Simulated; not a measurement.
# IrS4, r2SCAN: a self-consistent calculation at fixed positions

Program: an electronic-structure code (development build), plane waves with its own PAW datasets. The system is an isolated atom, molecule or cluster in a periodic box.

## Input

Lengths are in Å, energies in eV and positions fractional. Keys for the starting density, mixing and convergence are left out.

```yaml
crystal:
  lattice:
    - [13.534871, 0.0, 0.0]
    - [0.0, 13.534871, 0.0]
    - [0.0, 0.0, 13.534871]
  atoms:
    - { symbol: Ir, position: [0.5, 0.5, 0.5], spin: 1 }
    - { symbol: S, position: [0.5982519, 0.5982519, 0.5982519] }
    - { symbol: S, position: [0.5982519, 0.4017481, 0.4017481] }
    - { symbol: S, position: [0.4017481, 0.5982519, 0.4017481] }
    - { symbol: S, position: [0.4017481, 0.4017481, 0.5982519] }
kpoints:
  mp_grid: { grid: [1, 1, 1], shift: [0.0, 0.0, 0.0] }
magnetization:
  spin_polarized: true
scf:
  occupations: { method: fermi_dirac }
hamiltonian:
  pseudopotentials: { kind: paw }
  xc: r2scan
total_charge: 1
basis:
  ecutwfc: 500
```

## Result

- Free energy: -15561.0707 eV per cell, -3112.2141 eV per atom (its zero depends on the PAW datasets)
- Energy extrapolated to zero smearing: -15561.0623 eV per cell
- Valence electrons: 40
- k-points at the start of the run: 1 (the crystal's symmetry wasn't imposed)
- Spin: collinear
- Total spin moment of the cell: about 0.0 μB

Electrons near each atom are the smooth valence density's integral over a sphere (radii in Å: Ir 1.40, S 1.32). The spheres may overlap, only waves up to 11 Å⁻¹ are summed, and the values aren't ionic charges. The spin moments are the program's own, from other spheres that don't overlap.

| Atom | Electrons | Spin moment, μB |
|---|---|---|
| Ir 1 | 15.85 | 0.00 |
| S 2 | 4.93 | -0.66 |
| S 3 | 4.95 | 0.00 |
| S 4 | 4.95 | 0.00 |
| S 5 | 4.93 | 0.66 |

Long-wave Fourier components of the smooth valence density, as its integral over the cell times exp(-iG·r), in electrons:

| h k l | d, Å | Re | Im |
|---|---|---|---|
| 0 0 1 | 13.535 | -34.5 | -0.02 |
| 0 1 0 | 13.535 | -34.5 | 0.00 |
| 1 0 0 | 13.535 | -34.5 | 0.00 |
| 0 1 1 | 9.571 | 30.1 | 0.02 |
| 0 1 -1 | 9.571 | 30.1 | -0.02 |
| 1 0 1 | 9.571 | 30.1 | 0.02 |
| 1 0 -1 | 9.571 | 30.1 | -0.02 |
| 1 1 0 | 9.571 | 30.1 | 0.00 |
| 1 -1 0 | 9.571 | 30.1 | 0.00 |
| 1 1 1 | 7.814 | -26.6 | -3.86 |
| 1 1 -1 | 7.814 | -26.6 | 3.86 |
| 1 -1 1 | 7.814 | -26.6 | 3.82 |
| 1 -1 -1 | 7.814 | -26.6 | -3.82 |
| 0 0 2 | 6.767 | 21.6 | 0.02 |

This state isn't known to be the ground state.
